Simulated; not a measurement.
# Zr2Cr4, r2SCAN +U: a self-consistent calculation at fixed positions

Program: an electronic-structure code (development build), plane waves with its own PAW datasets. The cell is a known structure type with other elements put in, then strained and with its atoms displaced. It was generated, and needn't be a real material.

## Input

Lengths are in Å, energies in eV and positions fractional. Keys for the starting density, mixing and convergence are left out.

```yaml
crystal:
  lattice:
    - [-0.006144, 3.5716, 3.550622]
    - [3.620973, -0.006711, 3.55119]
    - [3.598482, 3.549675, 0.015781]
  atoms:
    - { symbol: Zr, position: [0.944293, 0.041863, 0.984224] }
    - { symbol: Zr, position: [0.254362, 0.280785, 0.251638] }
    - { symbol: Cr, position: [0.624245, 0.651428, 0.634795] }
    - { symbol: Cr, position: [0.136615, 0.627239, 0.633767] }
    - { symbol: Cr, position: [0.65691, 0.596992, 0.14792] }
    - { symbol: Cr, position: [0.618094, 0.057001, 0.693025] }
kpoints:
  mp_grid: { grid: [4, 4, 5], shift: [0.5, 0.5, 0.5] }
magnetization:
  spin_polarized: false
scf:
  occupations: { method: fermi_dirac }
  lower_state_search: "off"
hamiltonian:
  pseudopotentials: { kind: paw }
  xc: r2scan
  hubbard:
    projectors: all-electron-ortho-atomic
    sites: [{ species: Cr, l: d, u_eff: 3.83 }]
basis:
  ecutwfc: 500
```

## Result

- Free energy: -21900.1666 eV per cell, -3650.0278 eV per atom (its zero depends on the PAW datasets)
- Energy extrapolated to zero smearing: -21900.0734 eV per cell
- Valence electrons: 80
- k-points at the start of the run: 40
- Spin: not polarised

Electrons near each atom are the smooth valence density's integral over a sphere (radii in Å: Zr 1.40, Cr 1.40). The spheres may overlap, only waves up to 11 Å⁻¹ are summed, and the values aren't ionic charges.

| Atom | Electrons |
|---|---|
| Zr 1 | 10.24 |
| Zr 2 | 10.17 |
| Cr 3 | 13.88 |
| Cr 4 | 13.71 |
| Cr 5 | 13.82 |
| Cr 6 | 13.89 |

Eigenvalues of the Hubbard occupation matrices (for one spin):

- Cr 3 3d: 0.28 0.36 0.55 0.70 0.71
- Cr 4 3d: 0.20 0.36 0.59 0.69 0.73
- Cr 5 3d: 0.24 0.34 0.53 0.71 0.76
- Cr 6 3d: 0.32 0.38 0.39 0.75 0.78

Long-wave Fourier components of the smooth valence density, as the integral over the cell of the density times exp(-iG·r), in electrons:

| h k l | d, Å | Re | Im |
|---|---|---|---|
| 0 1 0 | 4.137 | -6.78 | 9.69 |
| 1 0 0 | 4.136 | -7.73 | 11.1 |
| 1 1 1 | 4.127 | -6.44 | -6.15 |
| 0 0 1 | 4.103 | -4.16 | 11.0 |
| 0 1 1 | 3.613 | -3.39 | 0.57 |
| 1 0 1 | 3.564 | -0.34 | 3.44 |
| 1 1 0 | 3.543 | -5.66 | 1.12 |
| 1 -1 0 | 2.547 | 8.53 | 5.53 |
| 1 2 1 | 2.535 | 10.4 | -4.19 |
| 1 1 2 | 2.527 | 9.05 | 0.36 |
| 1 0 -1 | 2.524 | 8.41 | 5.97 |
| 2 1 1 | 2.518 | 8.36 | 2.46 |
| 0 1 -1 | 2.507 | 12.1 | -11.7 |
| 0 2 1 | 2.179 | 15.5 | 9.98 |

A later search on this cell and these settings reached a state 3.3 meV per atom lower, so the state above isn't the ground state. Spin polarisation was switched off, and a magnetic state may lie much lower.
